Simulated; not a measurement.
# GdBi2O4Cl, a composed functional: a self-consistent calculation at fixed positions

Program: an electronic-structure code (development build), plane waves with its own PAW datasets. The cell is a known structure type with other elements put in, at an estimated volume. It was generated, and needn't be a real material.

## Input

Lengths are in Å, energies in eV and positions fractional. Keys for the starting density, mixing and convergence are left out.

```yaml
crystal:
  lattice:
    - [3.808186, 0.0, 0.0]
    - [0.0, 3.808186, 0.0]
    - [0.0, 0.0, 9.291288]
  atoms:
    - { symbol: Gd, position: [0.0, 0.0, 0.0] }
    - { symbol: Bi, position: [0.5, 0.5, 0.7396] }
    - { symbol: Bi, position: [0.5, 0.5, 0.2604] }
    - { symbol: O, position: [0.5, 0.0, 0.856] }
    - { symbol: O, position: [0.0, 0.5, 0.856] }
    - { symbol: O, position: [0.5, 0.0, 0.144] }
    - { symbol: O, position: [0.0, 0.5, 0.144] }
    - { symbol: Cl, position: [0.0, 0.0, 0.5] }
kpoints:
  mp_grid: { grid: [5, 5, 2], shift: [0.0, 0.0, 0.0] }
magnetization:
  spin_polarized: false
scf:
  occupations: { method: fermi_dirac, width: 0.1217 }
  lower_state_search: "off"
hamiltonian:
  pseudopotentials: { kind: paw }
  xc:
    exchange: { pbe: { weight: 1.0, kappa: 0.746, mu: 0.2003 } }
    correlation: lda
basis:
  ecutwfc: 420
```

## Result

- Free energy: -37686.4860 eV per cell, -4710.8108 eV per atom (its zero depends on the PAW datasets)
- Energy extrapolated to zero smearing: -37686.1338 eV per cell
- Valence electrons: 79
- k-points at the start of the run: 12
- Spin: not polarised

Electrons near each atom are the smooth valence density's integral over a sphere (radii in Å: Gd 1.40, Bi 1.40, O 0.95, Cl 1.28). The spheres may overlap, only waves up to 11 Å⁻¹ are summed, and the values aren't ionic charges.

| Atom | Electrons |
|---|---|
| Gd 1 | 16.04 |
| Bi 2 | 12.81 |
| Bi 3 | 12.81 |
| O 4 | 5.78 |
| O 5 | 5.78 |
| O 6 | 5.78 |
| O 7 | 5.78 |
| Cl 8 | 6.21 |

Long-wave Fourier components of the smooth valence density, as its integral over the cell times exp(-iG·r), in electrons:

| h k l | d, Å | Re | Im |
|---|---|---|---|
| 0 0 1 | 9.291 | 22.8 | 0.00 |
| 0 0 2 | 4.646 | -7.53 | 0.00 |
| 0 1 0 | 3.808 | -2.02 | 0.00 |
| 1 0 0 | 3.808 | -2.02 | 0.00 |
| 0 1 1 | 3.524 | 8.92 | 0.00 |
| 0 1 -1 | 3.524 | 8.92 | 0.00 |
| 1 0 1 | 3.524 | 8.92 | 0.00 |
| 1 0 -1 | 3.524 | 8.92 | 0.00 |
| 0 0 3 | 3.097 | -6.61 | 0.00 |
| 0 1 2 | 2.945 | 29.2 | 0.00 |
| 0 1 -2 | 2.945 | 29.2 | 0.00 |
| 1 0 2 | 2.945 | 29.2 | 0.00 |
| 1 0 -2 | 2.945 | 29.2 | 0.00 |
| 1 1 0 | 2.693 | 9.52 | 0.00 |

This state isn't known to be the ground state.
